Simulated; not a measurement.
# Pb2Tl4Hf2Se8, PBE: a self-consistent calculation at fixed positions

Program: an electronic-structure code (development build), plane waves with its own PAW datasets. The cell is a slab in vacuum. It was generated, and needn't be a real material.

## Input

Lengths are in Å, energies in eV and positions fractional. Keys for the starting density, mixing and convergence are left out.

```yaml
crystal:
  lattice:
    - [8.55423, 0.0, 0.0]
    - [-4.346877, -8.054428, 0.0]
    - [0.0, 0.0, 14.793646]
  atoms:
    - { symbol: Pb, position: [0.595457, 0.969113, 0.045054] }
    - { symbol: Pb, position: [0.298973, 0.828672, 0.277284] }
    - { symbol: Tl, position: [0.103447, 0.459997, 0.059776] }
    - { symbol: Tl, position: [0.607074, 0.463441, 0.042701] }
    - { symbol: Tl, position: [0.783019, 0.330097, 0.254576] }
    - { symbol: Tl, position: [0.256132, 0.305331, 0.280057] }
    - { symbol: Hf, position: [0.116846, 0.981175, 0.049365] }
    - { symbol: Hf, position: [0.788577, 0.82646, 0.275432] }
    - { symbol: Se, position: [0.953461, 0.699587, 0.156098] }
    - { symbol: Se, position: [0.074997, 0.948174, 0.381513] }
    - { symbol: Se, position: [0.927559, 0.085723, 0.165516] }
    - { symbol: Se, position: [0.665779, 0.562686, 0.390274] }
    - { symbol: Se, position: [0.103489, 0.520431, 0.398211] }
    - { symbol: Se, position: [0.385455, 0.104591, 0.151217] }
    - { symbol: Se, position: [0.65259, 0.975586, 0.369131] }
    - { symbol: Se, position: [0.477675, 0.659978, 0.179147] }
kpoints:
  mp_grid: { grid: [3, 3, 1], shift: [0.0, 0.5, 0.0] }
magnetization:
  spin_polarized: false
scf:
  occupations: { method: fermi_dirac }
  lower_state_search: "off"
hamiltonian:
  pseudopotentials: { kind: paw }
  xc: pbe
basis:
  ecutwfc: 420
```

## Result

- Free energy: -144787.7663 eV per cell, -9049.2354 eV per atom (its zero depends on the PAW datasets)
- Energy extrapolated to zero smearing: -144787.5370 eV per cell
- Valence electrons: 260
- k-points at the start of the run: 5
- Spin: not polarised

Electrons near each atom are the smooth valence density's integral over a sphere (radii in Å: Pb 1.40, Tl 1.40, Hf 1.40, Se 1.40). The spheres may overlap, only waves up to 11 Å⁻¹ are summed, and the values aren't ionic charges.

| Atom | Electrons |
|---|---|
| Pb 1 | 11.84 |
| Pb 2 | 11.88 |
| Tl 3 | 11.11 |
| Tl 4 | 11.15 |
| Tl 5 | 11.13 |
| Tl 6 | 11.14 |
| Hf 7 | 23.75 |
| Hf 8 | 23.89 |
| Se 9 | 14.97 |
| Se 10 | 14.86 |
| Se 11 | 15.01 |
| Se 12 | 14.75 |
| Se 13 | 14.67 |
| Se 14 | 15.02 |
| Se 15 | 14.92 |
| Se 16 | 14.92 |

Long-wave Fourier components of the smooth valence density, as its integral over the cell times exp(-iG·r), in electrons:

| h k l | d, Å | Re | Im |
|---|---|---|---|
| 0 0 1 | 14.794 | 37.0 | -178 |
| 0 1 0 | 8.054 | 33.5 | 36.1 |
| 1 -1 0 | 7.582 | 32.0 | -8.00 |
| 1 0 0 | 7.528 | 22.4 | 10.7 |
| 0 0 2 | 7.397 | -28.2 | -11.6 |
| 0 1 1 | 7.074 | 50.0 | -33.0 |
| 0 1 -1 | 7.074 | -8.97 | 13.2 |
| 1 -1 1 | 6.747 | 7.70 | -39.1 |
| 1 -1 -1 | 6.747 | 5.13 | 9.37 |
| 1 0 1 | 6.709 | 14.9 | -28.1 |
| 1 0 -1 | 6.709 | -13.3 | -1.45 |
| 0 1 2 | 5.448 | -17.0 | -28.0 |
| 0 1 -2 | 5.448 | 7.34 | -0.94 |
| 1 -1 2 | 5.295 | -22.8 | -18.8 |

This state isn't known to be the ground state.
